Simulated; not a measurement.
# Ba2CaMoO6, PBEsol: a self-consistent calculation at fixed positions

Program: an electronic-structure code (development build), plane waves with its own PAW datasets. The cell is a slab in vacuum. It was generated, and needn't be a real material.

## Input

Lengths are in Å, energies in eV and positions fractional. Keys for the starting density, mixing and convergence are left out.

```yaml
crystal:
  lattice:
    - [6.032948, 0.0, 0.0]
    - [2.974493, 5.277905, 0.0]
    - [0.0, 0.0, 14.394688]
  atoms:
    - { symbol: Ba, position: [0.503506, 0.410946, 0.212227] }
    - { symbol: Ba, position: [0.841388, 0.778224, 0.042033] }
    - { symbol: Ca, position: [0.152625, 0.099432, 0.119355] }
    - { symbol: Mo, position: [0.815494, 0.759985, 0.29706] }
    - { symbol: O, position: [0.512667, 0.910283, 0.225471] }
    - { symbol: O, position: [0.33037, 0.291672, 0.038981] }
    - { symbol: O, position: [0.770668, 0.288617, 0.038115] }
    - { symbol: O, position: [0.970431, 0.930651, 0.243767] }
    - { symbol: O, position: [0.970124, 0.461327, 0.232658] }
    - { symbol: O, position: [0.32147, 0.772577, 0.041979] }
kpoints:
  mp_grid: { grid: [4, 4, 1], shift: [0.5, 0.0, 0.0] }
magnetization:
  spin_polarized: false
scf:
  occupations: { method: fermi_dirac }
  lower_state_search: "off"
hamiltonian:
  pseudopotentials: { kind: paw }
  xc: pbesol
basis:
  ecutwfc: 420
```

## Result

- Free energy: -21780.5147 eV per cell, -2178.0515 eV per atom (its zero depends on the PAW datasets)
- Energy extrapolated to zero smearing: -21780.3055 eV per cell
- Valence electrons: 80
- k-points at the start of the run: 8
- Spin: not polarised

Electrons near each atom are the smooth valence density's integral over a sphere (radii in Å: Ba 1.40, Ca 1.40, Mo 1.40, O 0.95). The spheres may overlap, only waves up to 11 Å⁻¹ are summed, and the values aren't ionic charges.

| Atom | Electrons |
|---|---|
| Ba 1 | 7.32 |
| Ba 2 | 7.29 |
| Ca 3 | 8.83 |
| Mo 4 | 13.26 |
| O 5 | 5.58 |
| O 6 | 5.37 |
| O 7 | 5.36 |
| O 8 | 5.59 |
| O 9 | 5.62 |
| O 10 | 5.43 |

Long-wave Fourier components of the smooth valence density, as its integral over the cell times exp(-iG·r), in electrons:

| h k l | d, Å | Re | Im |
|---|---|---|---|
| 0 0 1 | 14.395 | 33.7 | -53.1 |
| 0 0 2 | 7.197 | -11.0 | -21.5 |
| 0 1 0 | 5.278 | 5.03 | 7.97 |
| 1 0 0 | 5.256 | 6.81 | 7.29 |
| 1 1 0 | 5.220 | -8.52 | 1.89 |
| 0 1 1 | 4.955 | 10.9 | -9.95 |
| 0 1 -1 | 4.955 | -5.89 | -2.19 |
| 1 0 1 | 4.937 | 7.30 | -12.6 |
| 1 0 -1 | 4.937 | -8.61 | -0.27 |
| 1 1 1 | 4.907 | 5.93 | 5.17 |
| 1 1 -1 | 4.907 | 2.54 | -12.9 |
| 0 0 3 | 4.798 | 10.9 | 5.18 |
| 0 1 2 | 4.256 | -10.4 | -12.9 |
| 0 1 -2 | 4.256 | 8.70 | -5.90 |

This state isn't known to be the ground state.
